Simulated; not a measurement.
# Au3In3Nd3, PBE: a self-consistent calculation at fixed positions

Program: an electronic-structure code (development build), plane waves with its own PAW datasets. The cell is strained, with displaced atoms. It was generated, and needn't be a real material.

## Input

Lengths are in Å, energies in eV and positions fractional. Keys for the starting density, mixing and convergence are left out.

```yaml
crystal:
  lattice:
    - [3.725402, 6.279206, 0.15596]
    - [-4.130436, 6.513052, 0.29307]
    - [-0.073253, 0.138507, 4.023723]
  atoms:
    - { symbol: Au, position: [0.011918, 0.993008, 0.498272] }
    - { symbol: Au, position: [0.336102, 0.33268, 0.995026] }
    - { symbol: Au, position: [0.671479, 0.656809, 0.992739] }
    - { symbol: In, position: [0.255897, 0.750946, 0.987406] }
    - { symbol: In, position: [0.738992, 0.006872, 0.024308] }
    - { symbol: In, position: [0.014745, 0.242883, 0.005013] }
    - { symbol: Nd, position: [0.581279, 0.41355, 0.495665] }
    - { symbol: Nd, position: [0.419758, 0.997896, 0.499149] }
    - { symbol: Nd, position: [0.012984, 0.581466, 0.489243] }
kpoints:
  mp_grid: { grid: [3, 3, 5], shift: [0.5, 0.5, 0.0] }
magnetization:
  spin_polarized: false
scf:
  occupations: { method: fermi_dirac }
  lower_state_search: "off"
hamiltonian:
  pseudopotentials: { kind: paw }
  xc: pbe
basis:
  ecutwfc: 420
```

## Result

- Free energy: -78235.0398 eV per cell, -8692.7822 eV per atom (its zero depends on the PAW datasets)
- Energy extrapolated to zero smearing: -78234.1232 eV per cell
- Valence electrons: 138
- k-points at the start of the run: 23
- Spin: not polarised

Electrons near each atom are the smooth valence density's integral over a sphere (radii in Å: Au 1.40, In 1.40, Nd 1.40). The spheres may overlap, only waves up to 11 Å⁻¹ are summed, and the values aren't ionic charges.

| Atom | Electrons |
|---|---|
| Au 1 | 18.05 |
| Au 2 | 18.05 |
| Au 3 | 17.98 |
| In 4 | 11.65 |
| In 5 | 11.62 |
| In 6 | 11.63 |
| Nd 7 | 11.61 |
| Nd 8 | 11.62 |
| Nd 9 | 11.59 |

Long-wave Fourier components of the smooth valence density, as its integral over the cell times exp(-iG·r), in electrons:

| h k l | d, Å | Re | Im |
|---|---|---|---|
| 0 1 0 | 6.864 | 2.62 | -0.48 |
| 1 0 0 | 6.509 | 1.52 | -2.82 |
| 1 1 0 | 6.376 | 3.06 | -0.04 |
| 0 0 1 | 4.015 | 15.8 | -0.93 |
| 1 -1 0 | 3.921 | 22.1 | 0.10 |
| 1 2 0 | 3.834 | 22.8 | 3.09 |
| 2 1 0 | 3.647 | 20.6 | -4.48 |
| 0 1 1 | 3.568 | -13.7 | -2.73 |
| 1 1 1 | 3.506 | -11.1 | -0.56 |
| 0 2 0 | 3.432 | 8.00 | -0.56 |
| 1 0 1 | 3.429 | -10.8 | -0.10 |
| 1 0 -1 | 3.405 | -14.4 | 2.12 |
| 0 1 -1 | 3.372 | -11.4 | 0.11 |
| 1 1 -1 | 3.298 | -13.6 | -1.19 |

This state isn't known to be the ground state.
